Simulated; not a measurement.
# F6PtMn, PBE with spin-orbit coupling: a self-consistent calculation at fixed positions

Program: an electronic-structure code (development build), plane waves with its own PAW datasets. The cell is strained, with displaced atoms. It was generated, and needn't be a real material.

## Input

Lengths are in Å, energies in eV and positions fractional. Keys for the starting density, mixing and convergence are left out.

```yaml
crystal:
  lattice:
    - [4.976695, 0.060091, -0.002665]
    - [-2.436307, 4.220473, -0.009372]
    - [-0.037177, -2.845195, 4.570071]
  atoms:
    - { symbol: F, position: [0.243721, 0.887477, 0.753852] }
    - { symbol: F, position: [0.872097, 0.103663, 0.753532] }
    - { symbol: F, position: [0.64059, 0.517092, 0.762258] }
    - { symbol: F, position: [0.760719, 0.113066, 0.23298] }
    - { symbol: F, position: [0.146803, 0.917332, 0.266918] }
    - { symbol: F, position: [0.364815, 0.499228, 0.244954] }
    - { symbol: Pt, position: [0.995515, 0.980095, 0.996614] }
    - { symbol: Mn, position: [0.492927, 0.980119, 0.485427], spin: 4.5, spin_axis: [-0.00691, -0.5285, 0.8489] }
kpoints:
  mp_grid: { grid: [4, 5, 4], shift: [0.0, 0.0, 0.0] }
magnetization:
  noncollinear: true
  spin_orbit: true
scf:
  occupations: { method: fermi_dirac, width: 0.0815 }
hamiltonian:
  pseudopotentials: { kind: paw_fr }
  xc: pbe
basis:
  ecutwfc: 420
```

## Result

- Free energy: -21302.6639 eV per cell, -2662.8330 eV per atom (its zero depends on the PAW datasets)
- Energy extrapolated to zero smearing: -21302.6631 eV per cell
- Valence electrons: 75
- k-points at the start of the run: 80
- Spin: spinor wavefunctions
- Total spin moment of the cell: about (0.9, -3.6, 3.3) μB

Electrons near each atom are the smooth valence density's integral over a sphere (radii in Å: F 0.96, Pt 1.40, Mn 1.40). The spheres may overlap, only waves up to 11 Å⁻¹ are summed, and the values aren't ionic charges. The spin moments are the program's own, under a smooth weight round each atom that overlaps its neighbours', so an atom can show some of a neighbour's spin and they needn't add up to the total.

| Atom | Electrons | Spin moment (x, y, z), μB |
|---|---|---|
| F 1 | 6.81 | 0.04, -0.17, 0.17 |
| F 2 | 6.80 | 0.04, -0.17, 0.15 |
| F 3 | 6.85 | 0.04, -0.15, 0.14 |
| F 4 | 6.82 | 0.04, -0.16, 0.16 |
| F 5 | 6.86 | 0.06, -0.24, 0.22 |
| F 6 | 6.81 | 0.07, -0.28, 0.26 |
| Pt 7 | 18.40 | 0.02, -0.16, 0.15 |
| Mn 8 | 15.06 | 0.75, -2.91, 2.72 |

Long-wave Fourier components of the smooth valence density, as its integral over the cell times exp(-iG·r), in electrons:

| h k l | d, Å | Re | Im |
|---|---|---|---|
| 0 0 1 | 4.563 | 2.60 | -0.77 |
| 1 0 0 | 4.133 | 1.99 | -0.52 |
| 0 1 -1 | 4.064 | 2.58 | 0.57 |
| 1 -1 0 | 4.056 | 3.68 | 0.10 |
| 1 0 -1 | 3.671 | 29.1 | 0.29 |
| 1 -1 1 | 3.613 | 29.5 | 0.24 |
| 0 1 0 | 3.602 | 30.2 | 2.86 |
| 1 0 1 | 2.683 | 13.2 | 3.38 |
| 0 1 -2 | 2.672 | 14.5 | 0.24 |
| 1 -1 -1 | 2.663 | 13.4 | -2.01 |
| 1 1 -1 | 2.488 | 6.16 | 2.45 |
| 2 -1 0 | 2.488 | 4.41 | -0.37 |
| 1 -2 1 | 2.437 | 3.43 | -3.20 |
| 1 0 -2 | 2.319 | -2.07 | 1.01 |

This state isn't known to be the ground state.
